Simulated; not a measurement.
# RuTi, PBE: a self-consistent calculation at fixed positions

Program: an electronic-structure code (development build), plane waves with its own PAW datasets. The cell is a known structure type with other elements put in, then strained and with its atoms displaced. It was generated, and needn't be a real material.

## Input

Lengths are in Å, energies in eV and positions fractional. Keys for the starting density, mixing and convergence are left out.

```yaml
crystal:
  lattice:
    - [2.9824, -0.000297, 0.001599]
    - [-0.000297, 2.984162, 0.000314]
    - [0.001793, 0.000352, 3.346844]
  atoms:
    - { symbol: Ru, position: [0.002201, 0.046019, 0.928065] }
    - { symbol: Ti, position: [0.498673, 0.518021, 0.472753] }
kpoints:
  mp_grid: { grid: [6, 6, 5], shift: [0.5, 0.0, 0.5] }
magnetization:
  spin_polarized: false
scf:
  occupations: { method: methfessel_paxton, width: 0.1138 }
hamiltonian:
  pseudopotentials: { kind: paw }
  xc: pbe
basis:
  ecutwfc: 420
```

## Result

- Free energy: -8379.5455 eV per cell, -4189.7728 eV per atom (its zero depends on the PAW datasets)
- Energy extrapolated to zero smearing: -8379.5455 eV per cell
- Valence electrons: 28
- k-points at the start of the run: 90
- Spin: not polarised

Electrons near each atom are the smooth valence density's integral over a sphere (radii in Å: Ru 1.40, Ti 1.40). The spheres may overlap, only waves up to 11 Å⁻¹ are summed, and the values aren't ionic charges.

| Atom | Electrons |
|---|---|
| Ru 1 | 15.29 |
| Ti 2 | 11.18 |

Long-wave Fourier components of the smooth valence density, as its integral over the cell times exp(-iG·r), in electrons:

| h k l | d, Å | Re | Im |
|---|---|---|---|
| 0 0 1 | 3.347 | 1.74 | 3.33 |
| 0 1 0 | 2.984 | 2.00 | -1.94 |
| 1 0 0 | 2.982 | 2.35 | -0.20 |
| 1 0 1 | 2.228 | 11.5 | 3.86 |
| 0 1 1 | 2.228 | 12.1 | 1.42 |
| 0 1 -1 | 2.227 | 10.2 | -6.10 |
| 1 0 -1 | 2.225 | 11.4 | -3.93 |
| 1 -1 0 | 2.110 | 11.1 | 2.32 |
| 1 1 0 | 2.109 | 11.0 | -2.40 |
| 1 -1 1 | 1.785 | -0.45 | 1.89 |
| 1 1 1 | 1.785 | 0.50 | 0.41 |
| 1 -1 -1 | 1.784 | 0.48 | -0.61 |
| 1 1 -1 | 1.784 | -0.55 | -2.05 |
| 0 0 2 | 1.673 | 5.95 | 4.40 |

This state isn't known to be the ground state.
